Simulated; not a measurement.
# Sn2Be2Sr3, PBE: a self-consistent calculation at fixed positions

Program: an electronic-structure code (development build), plane waves with its own PAW datasets. The cell is a known structure type with other elements put in, then strained and with its atoms displaced. It was generated, and needn't be a real material.

## Input

Lengths are in Å, energies in eV and positions fractional. Keys for the starting density, mixing and convergence are left out.

```yaml
crystal:
  lattice:
    - [-0.013017, 0.016631, 4.805985]
    - [4.363116, -0.007695, -0.011756]
    - [2.171009, 9.649512, -2.375577]
  atoms:
    - { symbol: Sn, position: [0.45207, 0.582973, 0.691961] }
    - { symbol: Sn, position: [0.624969, 0.375887, 0.258319] }
    - { symbol: Be, position: [0.426067, 0.074314, 0.880709] }
    - { symbol: Be, position: [0.539723, 0.937315, 0.1305] }
    - { symbol: Sr, position: [0.978865, 0.486356, 0.975608] }
    - { symbol: Sr, position: [0.063485, 0.86565, 0.313245] }
    - { symbol: Sr, position: [0.842273, 0.196468, 0.647799] }
kpoints:
  mp_grid: { grid: [4, 4, 2], shift: [0.0, 0.5, 0.5] }
magnetization:
  spin_polarized: false
scf:
  occupations: { method: fermi_dirac }
  lower_state_search: "off"
hamiltonian:
  pseudopotentials: { kind: paw }
  xc: pbe
basis:
  ecutwfc: 420
```

## Result

- Free energy: -22866.3552 eV per cell, -3266.6222 eV per atom (its zero depends on the PAW datasets)
- Energy extrapolated to zero smearing: -22866.2900 eV per cell
- Valence electrons: 62
- k-points at the start of the run: 16
- Spin: not polarised

Electrons near each atom are the smooth valence density's integral over a sphere (radii in Å: Sn 1.40, Be 1.31, Sr 1.40). The spheres may overlap, only waves up to 11 Å⁻¹ are summed, and the values aren't ionic charges.

| Atom | Electrons |
|---|---|
| Sn 1 | 12.38 |
| Sn 2 | 12.43 |
| Be 3 | 1.47 |
| Be 4 | 1.71 |
| Sr 5 | 8.01 |
| Sr 6 | 8.12 |
| Sr 7 | 8.14 |

Long-wave Fourier components of the smooth valence density, as its integral over the cell times exp(-iG·r), in electrons:

| h k l | d, Å | Re | Im |
|---|---|---|---|
| 0 0 1 | 9.662 | -2.82 | -0.65 |
| 0 0 2 | 4.831 | -19.7 | -5.92 |
| 1 0 0 | 4.671 | -3.75 | 8.29 |
| 1 0 -1 | 4.656 | 0.32 | 2.76 |
| 0 1 0 | 4.259 | -14.6 | -4.04 |
| 0 1 1 | 4.253 | -6.41 | -4.66 |
| 1 0 1 | 3.865 | 8.21 | -4.05 |
| 1 0 -2 | 3.839 | 10.6 | -12.2 |
| 0 1 -1 | 3.618 | -1.26 | 3.57 |
| 0 1 2 | 3.606 | 1.08 | 5.08 |
| 1 -1 -1 | 3.239 | 14.9 | -3.74 |
| 1 1 0 | 3.222 | 20.3 | -2.21 |
| 0 0 3 | 3.220 | 22.2 | 10.5 |
| 1 -1 0 | 3.078 | -1.22 | -3.26 |

This state isn't known to be the ground state.
